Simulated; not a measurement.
# O8V4, a composed functional: a self-consistent calculation at fixed positions

Program: an electronic-structure code (development build), plane waves with its own PAW datasets. The cell is a known structure type with other elements put in, at an estimated volume. It was generated, and needn't be a real material.

## Input

Lengths are in Å, energies in eV and positions fractional. Keys for the starting density, mixing and convergence are left out.

```yaml
crystal:
  lattice:
    - [4.514568, 4.514568, 0.0]
    - [4.514568, -4.514568, 0.0]
    - [0.0, 0.0, 3.1076]
  atoms:
    - { symbol: O, position: [0.307, 0.0, 0.0] }
    - { symbol: O, position: [0.807, 0.5, 0.0] }
    - { symbol: O, position: [0.0, 0.193, 0.5] }
    - { symbol: O, position: [0.5, 0.693, 0.5] }
    - { symbol: O, position: [0.193, 0.5, 0.0] }
    - { symbol: O, position: [0.693, 0.0, 0.0] }
    - { symbol: O, position: [0.0, 0.807, 0.5] }
    - { symbol: O, position: [0.5, 0.307, 0.5] }
    - { symbol: V, position: [0.0, 0.0, 0.0], spin: 2.0 }
    - { symbol: V, position: [0.5, 0.5, 0.0], spin: 2.0 }
    - { symbol: V, position: [0.0, 0.5, 0.5], spin: 2.0 }
    - { symbol: V, position: [0.5, 0.0, 0.5], spin: 2.0 }
kpoints:
  mp_grid: { grid: [3, 3, 6], shift: [0.5, 0.5, 0.0] }
magnetization:
  spin_polarized: true
scf:
  occupations: { method: fermi_dirac }
hamiltonian:
  pseudopotentials: { kind: paw }
  xc: { exchange: r2scan, correlation: pbesol }
basis:
  ecutwfc: 500
```

## Result

- Free energy: -16252.4388 eV per cell, -1354.3699 eV per atom (its zero depends on the PAW datasets)
- Energy extrapolated to zero smearing: -16252.3812 eV per cell
- Valence electrons: 100
- k-points at the start of the run: 12
- Spin: collinear
- Total spin moment of the cell: about 4.0 μB

Electrons near each atom are the smooth valence density's integral over a sphere (radii in Å: O 0.95, V 1.40). The spheres may overlap, only waves up to 11 Å⁻¹ are summed, and the values aren't ionic charges. The spin moments are the program's own, from other spheres that don't overlap.

| Atom | Electrons | Spin moment, μB |
|---|---|---|
| O 1 | 5.75 | -0.07 |
| O 2 | 5.75 | -0.07 |
| O 3 | 5.75 | -0.07 |
| O 4 | 5.75 | -0.07 |
| O 5 | 5.75 | -0.07 |
| O 6 | 5.75 | -0.07 |
| O 7 | 5.75 | -0.07 |
| O 8 | 5.75 | -0.07 |
| V 9 | 12.82 | 0.91 |
| V 10 | 12.82 | 0.91 |
| V 11 | 12.82 | 0.91 |
| V 12 | 12.82 | 0.91 |

Long-wave Fourier components of the smooth valence density, as its integral over the cell times exp(-iG·r), in electrons:

| h k l | d, Å | Re | Im |
|---|---|---|---|
| 0 2 0 | 3.192 | 38.3 | 0.00 |
| 2 0 0 | 3.192 | 38.3 | 0.00 |
| 1 1 1 | 2.560 | 17.5 | 0.00 |
| 1 1 -1 | 2.560 | 17.5 | 0.00 |
| 1 -1 1 | 2.560 | 17.5 | 0.00 |
| 1 -1 -1 | 2.560 | 17.5 | 0.00 |
| 2 2 0 | 2.257 | 4.56 | 0.00 |
| 2 -2 0 | 2.257 | 4.56 | 0.00 |
| 0 2 1 | 2.227 | 24.3 | 0.00 |
| 0 2 -1 | 2.227 | 24.3 | 0.00 |
| 2 0 1 | 2.227 | -24.3 | 0.00 |
| 2 0 -1 | 2.227 | -24.3 | 0.00 |
| 3 1 0 | 2.019 | 15.4 | 0.00 |
| 3 -1 0 | 2.019 | 15.4 | 0.00 |

This state isn't known to be the ground state.
